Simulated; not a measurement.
# Fe2N2Be2, RPBE with spin-orbit coupling: a self-consistent calculation at fixed positions

Program: an electronic-structure code (development build), plane waves with its own PAW datasets. The cell is a known structure type with other elements put in, at an estimated volume. It was generated, and needn't be a real material.

## Input

Lengths are in Å, energies in eV and positions fractional. Keys for the starting density, mixing and convergence are left out.

```yaml
crystal:
  lattice:
    - [3.13045106, 0.0, 0.0]
    - [0.0, 2.66969236, 0.0]
    - [0.0, 0.0, 6.64194486]
  atoms:
    - { symbol: Fe, position: [0.0, 0.5, 0.08], spin: 4, spin_axis: [-0.53197, -0.79064, -0.30313] }
    - { symbol: Fe, position: [0.5, 0.0, 0.92], spin: 4, spin_axis: [-0.53197, -0.79064, -0.30313] }
    - { symbol: "N", position: [0.0, 0.0, 0.95] }
    - { symbol: "N", position: [0.5, 0.5, 0.05] }
    - { symbol: Be, position: [0.0, 0.0, 0.33] }
    - { symbol: Be, position: [0.5, 0.5, 0.67] }
kpoints:
  mp_grid: { grid: [6, 7, 3], shift: [0.0, 0.0, 0.5] }
magnetization:
  noncollinear: true
  spin_orbit: true
scf:
  occupations: { method: cold, width: 0.2048 }
hamiltonian:
  pseudopotentials: { kind: paw_fr }
  xc: rpbe
basis:
  ecutwfc: 420
```

## Result

- Free energy: -9914.0573 eV per cell, -1652.3429 eV per atom (its zero depends on the PAW datasets)
- Energy extrapolated to zero smearing: -9914.0556 eV per cell
- Valence electrons: 46
- k-points at the start of the run: 64
- Spin: spinor wavefunctions, with every site's spin moment under 0.01 μB

Electrons near each atom are the smooth valence density's integral over a sphere (radii in Å: Fe 1.40, N 1.02, Be 1.31). The spheres may overlap, only waves up to 11 Å⁻¹ are summed, and the values aren't ionic charges.

| Atom | Electrons |
|---|---|
| Fe 1 | 20.76 |
| Fe 2 | 20.76 |
| N 3 | 6.44 |
| N 4 | 6.44 |
| Be 5 | 1.77 |
| Be 6 | 1.77 |

Long-wave Fourier components of the smooth valence density, as its integral over the cell times exp(-iG·r), in electrons:

| h k l | d, Å | Re | Im |
|---|---|---|---|
| 0 0 1 | 6.642 | 33.1 | 0.00 |
| 0 0 2 | 3.321 | 17.9 | 0.00 |
| 1 0 1 | 2.832 | 0.00 | -9.62 |
| 1 0 -1 | 2.832 | 0.00 | 9.62 |
| 0 1 1 | 2.477 | 0.00 | 11.4 |
| 0 1 -1 | 2.477 | 0.00 | -11.4 |
| 1 0 2 | 2.278 | 0.00 | -12.8 |
| 1 0 -2 | 2.278 | 0.00 | 12.8 |
| 0 0 3 | 2.214 | 4.26 | 0.00 |
| 0 1 2 | 2.081 | 0.00 | 17.4 |
| 0 1 -2 | 2.081 | 0.00 | -17.4 |
| 1 1 0 | 2.031 | -12.7 | 0.00 |
| 1 -1 0 | 2.031 | -12.7 | 0.00 |
| 1 1 1 | 1.942 | -10.4 | 0.00 |

This state isn't known to be the ground state.
